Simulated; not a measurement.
# Ru2Nb2, PBE: a self-consistent calculation at fixed positions

Program: an electronic-structure code (development build), plane waves with its own PAW datasets. The cell matches entry 1523398 of the Crystallography Open Database, at 0.973 times its volume per atom.

## Input

Lengths are in Å, energies in eV and positions fractional. Keys for the starting density, mixing and convergence are left out.

```yaml
crystal:
  lattice:
    - [3.15509608, 3.15509608, 0.0]
    - [0.0, 3.15509608, 3.15509608]
    - [3.15509608, 0.0, 3.15509608]
  atoms:
    - { symbol: Ru, position: [0.25, 0.25, 0.25] }
    - { symbol: Ru, position: [0.75, 0.75, 0.75] }
    - { symbol: Nb, position: [0.0, 0.0, 0.0] }
    - { symbol: Nb, position: [0.5, 0.5, 0.5] }
kpoints:
  mp_grid: { grid: [5, 5, 5], shift: [0.0, 0.0, 0.0] }
magnetization:
  spin_polarized: false
scf:
  occupations: { method: gaussian, width: 0.2987 }
hamiltonian:
  pseudopotentials: { kind: paw }
  xc: pbe
basis:
  ecutwfc: 420
```

## Result

- Free energy: -20862.7631 eV per cell, -5215.6908 eV per atom (its zero depends on the PAW datasets)
- Energy extrapolated to zero smearing: -20862.6458 eV per cell
- Valence electrons: 58
- k-points at the start of the run: 10
- Spin: not polarised

Electrons near each atom are the smooth valence density's integral over a sphere (radii in Å: Ru 1.40, Nb 1.40). The spheres may overlap, only waves up to 11 Å⁻¹ are summed, and the values aren't ionic charges.

| Atom | Electrons |
|---|---|
| Ru 1 | 15.34 |
| Ru 2 | 15.34 |
| Nb 3 | 11.49 |
| Nb 4 | 11.49 |

Long-wave Fourier components of the smooth valence density, as its integral over the cell times exp(-iG·r), in electrons:

| h k l | d, Å | Re | Im |
|---|---|---|---|
| 1 0 1 | 3.155 | -5.91 | 0.00 |
| 0 1 1 | 3.155 | -5.91 | 0.00 |
| 1 1 0 | 3.155 | -5.91 | 0.00 |
| 2 1 1 | 2.231 | 22.6 | 0.00 |
| 0 1 -1 | 2.231 | 22.6 | 0.00 |
| 1 0 -1 | 2.231 | 22.6 | 0.00 |
| 1 1 2 | 2.231 | 22.6 | 0.00 |
| 1 2 1 | 2.231 | 22.6 | 0.00 |
| 1 -1 0 | 2.231 | 22.6 | 0.00 |
| 0 0 2 | 1.822 | -3.54 | 0.00 |
| 0 2 0 | 1.822 | -3.54 | 0.00 |
| 2 0 0 | 1.822 | -3.54 | 0.00 |
| 2 2 2 | 1.822 | -3.54 | 0.00 |
| 2 0 2 | 1.577 | 11.2 | 0.00 |

This state isn't known to be the ground state.
